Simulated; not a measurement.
# F4Cl4Pb4, a composed functional: a self-consistent calculation at fixed positions

Program: an electronic-structure code (development build), plane waves with its own PAW datasets. The cell is a known structure type with other elements put in, at an estimated volume. It was generated, and needn't be a real material.

## Input

Lengths are in Å, energies in eV and positions fractional. Keys for the starting density, mixing and convergence are left out.

```yaml
crystal:
  lattice:
    - [6.265658, 0.0, 0.0]
    - [0.0, 4.464512, 0.0]
    - [0.0, 0.0, 10.367077]
  atoms:
    - { symbol: F, position: [0.4027, 0.25, 0.5195] }
    - { symbol: F, position: [0.0973, 0.75, 0.0195] }
    - { symbol: F, position: [0.9027, 0.25, 0.9805] }
    - { symbol: F, position: [0.5973, 0.75, 0.4805] }
    - { symbol: Cl, position: [0.3947, 0.25, 0.8638] }
    - { symbol: Cl, position: [0.1053, 0.75, 0.3638] }
    - { symbol: Cl, position: [0.8947, 0.25, 0.6362] }
    - { symbol: Cl, position: [0.6053, 0.75, 0.1362] }
    - { symbol: Pb, position: [0.2122, 0.25, 0.0861] }
    - { symbol: Pb, position: [0.2878, 0.75, 0.5861] }
    - { symbol: Pb, position: [0.7122, 0.25, 0.4139] }
    - { symbol: Pb, position: [0.7878, 0.75, 0.9139] }
kpoints:
  mp_grid: { grid: [3, 4, 2], shift: [0.0, 0.0, 0.5] }
magnetization:
  spin_polarized: false
scf:
  occupations: { method: cold, width: 0.195 }
  lower_state_search: "off"
hamiltonian:
  pseudopotentials: { kind: paw }
  xc: { exchange: r2scan, correlation: pbesol }
basis:
  ecutwfc: 500
```

## Result

- Free energy: -55345.2459 eV per cell, -4612.1038 eV per atom (its zero depends on the PAW datasets)
- Energy extrapolated to zero smearing: -55345.2459 eV per cell
- Valence electrons: 112
- k-points at the start of the run: 6
- Spin: not polarised

Electrons near each atom are the smooth valence density's integral over a sphere (radii in Å: F 0.96, Cl 1.28, Pb 1.40). The spheres may overlap, only waves up to 11 Å⁻¹ are summed, and the values aren't ionic charges.

| Atom | Electrons |
|---|---|
| F 1 | 6.76 |
| F 2 | 6.76 |
| F 3 | 6.76 |
| F 4 | 6.76 |
| Cl 5 | 6.25 |
| Cl 6 | 6.25 |
| Cl 7 | 6.25 |
| Cl 8 | 6.25 |
| Pb 9 | 11.81 |
| Pb 10 | 11.81 |
| Pb 11 | 11.81 |
| Pb 12 | 11.81 |

Long-wave Fourier components of the smooth valence density, as the integral over the cell of the density times exp(-iG·r), in electrons:

| h k l | d, Å | Re | Im |
|---|---|---|---|
| 1 0 1 | 5.362 | 18.2 | 0.00 |
| 1 0 -1 | 5.362 | 18.2 | 0.00 |
| 0 0 2 | 5.184 | 42.3 | 0.00 |
| 0 1 1 | 4.101 | -1.82 | 0.00 |
| 0 1 -1 | 4.101 | 1.82 | 0.00 |
| 1 0 2 | 3.994 | -23.9 | 0.00 |
| 1 0 -2 | 3.994 | 23.9 | 0.00 |
| 1 1 1 | 3.431 | -21.3 | 0.00 |
| 1 1 -1 | 3.431 | -21.3 | 0.00 |
| 1 -1 1 | 3.431 | 21.3 | 0.00 |
| 1 -1 -1 | 3.431 | 21.3 | 0.00 |
| 2 0 0 | 3.133 | -16.5 | 0.00 |
| 1 0 3 | 3.026 | 26.0 | 0.00 |
| 1 0 -3 | 3.026 | 26.0 | 0.00 |

This state isn't known to be the ground state.
